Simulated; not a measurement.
# Sn2P2O6H2, r2SCAN: a self-consistent calculation at fixed positions

Program: an electronic-structure code (development build), plane waves with its own PAW datasets. The cell is strained, with displaced atoms. It was generated, and needn't be a real material.

## Input

Lengths are in Å, energies in eV and positions fractional. Keys for the starting density, mixing and convergence are left out.

```yaml
crystal:
  lattice:
    - [4.614359, -0.013211, 3.990492]
    - [3.481982, -6.055754, 0.036907]
    - [2.325998, -0.000317, -3.929846]
  atoms:
    - { symbol: Sn, position: [0.744126, 0.284123, 0.797156] }
    - { symbol: Sn, position: [0.024698, 0.724882, 0.595892] }
    - { symbol: P, position: [0.375039, 0.272998, 0.249706] }
    - { symbol: P, position: [0.624281, 0.726706, 0.020554] }
    - { symbol: O, position: [0.601197, 0.148773, 0.161438] }
    - { symbol: O, position: [0.728901, 0.851327, 0.83264] }
    - { symbol: O, position: [0.14769, 0.448533, 0.970359] }
    - { symbol: O, position: [0.585318, 0.558377, 0.897702] }
    - { symbol: O, position: [0.391474, 0.38928, 0.499296] }
    - { symbol: O, position: [0.794695, 0.60395, 0.370947] }
    - { symbol: H, position: [0.253666, 0.134841, 0.4149] }
    - { symbol: H, position: [0.391355, 0.854739, 0.015608] }
kpoints:
  mp_grid: { grid: [4, 3, 4], shift: [0.0, 0.0, 0.5] }
magnetization:
  spin_polarized: false
scf:
  occupations: { method: fermi_dirac }
  lower_state_search: "off"
hamiltonian:
  pseudopotentials: { kind: paw }
  xc: r2scan
basis:
  ecutwfc: 500
```

## Result

- Free energy: -17041.9638 eV per cell, -1420.1637 eV per atom (its zero depends on the PAW datasets)
- Energy extrapolated to zero smearing: -17041.9638 eV per cell
- Valence electrons: 76
- k-points at the start of the run: 24
- Spin: not polarised

Electrons near each atom are the smooth valence density's integral over a sphere (radii in Å: Sn 1.40, P 1.39, O 0.95, H 0.66). The spheres may overlap, only waves up to 11 Å⁻¹ are summed, and the values aren't ionic charges.

| Atom | Electrons |
|---|---|
| Sn 1 | 12.33 |
| Sn 2 | 12.23 |
| P 3 | 8.56 |
| P 4 | 9.25 |
| O 5 | 5.94 |
| O 6 | 6.00 |
| O 7 | 5.99 |
| O 8 | 6.03 |
| O 9 | 5.92 |
| O 10 | 5.92 |
| H 11 | 0.68 |
| H 12 | 0.83 |

Long-wave Fourier components of the smooth valence density, as its integral over the cell times exp(-iG·r), in electrons:

| h k l | d, Å | Re | Im |
|---|---|---|---|
| 0 1 0 | 6.049 | -16.9 | 0.20 |
| 1 1 0 | 5.387 | -2.89 | 16.9 |
| 1 0 0 | 5.368 | -3.98 | 17.1 |
| 0 1 1 | 4.214 | -2.84 | -10.0 |
| 0 0 1 | 4.212 | 3.17 | 12.4 |
| 1 0 -1 | 3.950 | -0.86 | 1.07 |
| 1 2 0 | 3.354 | 1.01 | -9.81 |
| 1 -1 0 | 3.341 | 0.31 | -9.44 |
| 1 1 1 | 3.325 | -0.67 | 1.12 |
| 1 1 -1 | 3.311 | 0.60 | -19.0 |
| 1 -1 -1 | 3.304 | -1.98 | 19.3 |
| 0 2 0 | 3.025 | -12.3 | 0.65 |
| 0 2 1 | 3.003 | -4.96 | -5.55 |
| 2 1 0 | 3.002 | 3.53 | 10.1 |

This state isn't known to be the ground state.
